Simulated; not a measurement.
# Ag2Se2Al2, a composed functional: a self-consistent calculation at fixed positions

Program: an electronic-structure code (development build), plane waves with its own PAW datasets. The cell is a known structure type with other elements put in, at an estimated volume. It was generated, and needn't be a real material.

## Input

Lengths are in Å, energies in eV and positions fractional. Keys for the starting density, mixing and convergence are left out.

```yaml
crystal:
  lattice:
    - [4.064343, 0.0, 0.0]
    - [0.0, 4.064343, 0.0]
    - [0.0, 0.0, 6.824859]
  atoms:
    - { symbol: Ag, position: [0.0, 0.0, 0.0] }
    - { symbol: Ag, position: [0.5, 0.5, 0.0] }
    - { symbol: Se, position: [0.0, 0.5, 0.2158] }
    - { symbol: Se, position: [0.5, 0.0, 0.7842] }
    - { symbol: Al, position: [0.0, 0.5, 0.6579] }
    - { symbol: Al, position: [0.5, 0.0, 0.3421] }
kpoints:
  mp_grid: { grid: [5, 5, 3], shift: [0.5, 0.5, 0.0] }
magnetization:
  spin_polarized: false
scf:
  occupations: { method: fermi_dirac, width: 0.0774 }
  lower_state_search: "off"
hamiltonian:
  pseudopotentials: { kind: paw }
  xc: { exchange: r2scan, correlation: pbe }
basis:
  ecutwfc: 500
```

## Result

- Free energy: -27240.2179 eV per cell, -4540.0363 eV per atom (its zero depends on the PAW datasets)
- Energy extrapolated to zero smearing: -27240.2085 eV per cell
- Valence electrons: 76
- k-points at the start of the run: 12
- Spin: not polarised

Electrons near each atom are the smooth valence density's integral over a sphere (radii in Å: Ag 1.40, Se 1.40, Al 1.40). The spheres may overlap, only waves up to 11 Å⁻¹ are summed, and the values aren't ionic charges.

| Atom | Electrons |
|---|---|
| Ag 1 | 18.42 |
| Ag 2 | 18.42 |
| Se 3 | 15.34 |
| Se 4 | 15.34 |
| Al 5 | 1.73 |
| Al 6 | 1.73 |

Long-wave Fourier components of the smooth valence density, as its integral over the cell times exp(-iG·r), in electrons:

| h k l | d, Å | Re | Im |
|---|---|---|---|
| 0 0 1 | 6.825 | 38.6 | 0.00 |
| 0 1 1 | 3.492 | 0.00 | 22.0 |
| 0 1 -1 | 3.492 | 0.00 | -22.0 |
| 1 0 1 | 3.492 | 0.00 | -22.0 |
| 1 0 -1 | 3.492 | 0.00 | 22.0 |
| 0 0 2 | 3.412 | 5.40 | 0.00 |
| 1 1 0 | 2.874 | 2.52 | 0.00 |
| 1 -1 0 | 2.874 | 2.52 | 0.00 |
| 1 1 1 | 2.649 | 18.9 | 0.00 |
| 1 1 -1 | 2.649 | 18.9 | 0.00 |
| 1 -1 1 | 2.649 | 18.9 | 0.00 |
| 1 -1 -1 | 2.649 | 18.9 | 0.00 |
| 0 1 2 | 2.613 | 0.00 | 8.53 |
| 0 1 -2 | 2.613 | 0.00 | -8.53 |

This state isn't known to be the ground state.
